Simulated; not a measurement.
# Au4K2Te2Li4Ge2, PBE: a self-consistent calculation at fixed positions

Program: an electronic-structure code (development build), plane waves with its own PAW datasets. The cell is a stack of two films. It was generated, and needn't be a real material.

## Input

Lengths are in Å, energies in eV and positions fractional. Keys for the starting density, mixing and convergence are left out.

```yaml
crystal:
  lattice:
    - [4.604691, -0.076538, 0.036692]
    - [2.368627, -3.903278, 0.012422]
    - [0.139596, 0.026026, 17.391441]
  atoms:
    - { symbol: Au, position: [0.06135, 0.923734, 0.379231] }
    - { symbol: Au, position: [0.407024, 0.269726, 0.086444] }
    - { symbol: K, position: [0.667278, 0.644435, 0.222794] }
    - { symbol: K, position: [0.659008, 0.658818, 0.521687] }
    - { symbol: Te, position: [0.051568, 0.919978, 0.073742] }
    - { symbol: Te, position: [0.318817, 0.352104, 0.382898] }
    - { symbol: Li, position: [0.404561, 0.088595, 0.784435] }
    - { symbol: Li, position: [0.694236, 0.408919, 0.981663] }
    - { symbol: Li, position: [0.364003, 0.030407, 0.638876] }
    - { symbol: Li, position: [0.698771, 0.374937, 0.826155] }
    - { symbol: Ge, position: [0.001637, 0.729183, 0.728764] }
    - { symbol: Ge, position: [0.42221, 0.985036, 0.927239] }
    - { symbol: Au, position: [0.673289, 0.388011, 0.687996] }
    - { symbol: Au, position: [0.025567, 0.706346, 0.863906] }
kpoints:
  mp_grid: { grid: [5, 5, 1], shift: [0.5, 0.0, 0.5] }
magnetization:
  spin_polarized: false
scf:
  occupations: { method: fermi_dirac, width: 0.0176 }
  lower_state_search: "off"
hamiltonian:
  pseudopotentials: { kind: paw }
  xc: pbe
basis:
  ecutwfc: 420
```

## Result

- Free energy: -79044.3019 eV per cell, -5646.0216 eV per atom (its zero depends on the PAW datasets)
- Energy extrapolated to zero smearing: -79044.2965 eV per cell
- Valence electrons: 166
- k-points at the start of the run: 13
- Spin: not polarised

Electrons near each atom are the smooth valence density's integral over a sphere (radii in Å: Au 1.40, K 1.40, Te 1.40, Li 1.40, Ge 1.40). The spheres may overlap, only waves up to 11 Å⁻¹ are summed, and the values aren't ionic charges.

| Atom | Electrons |
|---|---|
| Au 1 | 18.15 |
| Au 2 | 18.05 |
| K 3 | 7.83 |
| K 4 | 7.87 |
| Te 5 | 14.33 |
| Te 6 | 14.50 |
| Li 7 | 2.99 |
| Li 8 | 2.96 |
| Li 9 | 2.73 |
| Li 10 | 3.02 |
| Ge 11 | 13.07 |
| Ge 12 | 12.82 |
| Au 13 | 17.92 |
| Au 14 | 17.97 |

Long-wave Fourier components of the smooth valence density, as its integral over the cell times exp(-iG·r), in electrons:

| h k l | d, Å | Re | Im |
|---|---|---|---|
| 0 0 1 | 17.390 | 16.4 | 11.7 |
| 0 0 2 | 8.695 | -2.02 | 13.5 |
| 0 0 3 | 5.797 | 19.2 | -41.1 |
| 0 0 4 | 4.347 | -34.8 | 6.73 |
| 1 1 0 | 4.014 | 9.78 | 25.2 |
| 1 1 1 | 3.922 | -11.9 | 10.5 |
| 1 1 -1 | 3.901 | -8.87 | 14.0 |
| 1 0 0 | 3.897 | 5.04 | -10.4 |
| 0 1 0 | 3.863 | 2.24 | 11.0 |
| 1 0 1 | 3.815 | -21.4 | -4.05 |
| 1 0 -1 | 3.790 | 15.8 | -15.2 |
| 0 1 -1 | 3.774 | 26.4 | 12.4 |
| 0 1 1 | 3.769 | 1.66 | -11.1 |
| 1 1 2 | 3.662 | -18.1 | -12.7 |

This state isn't known to be the ground state.
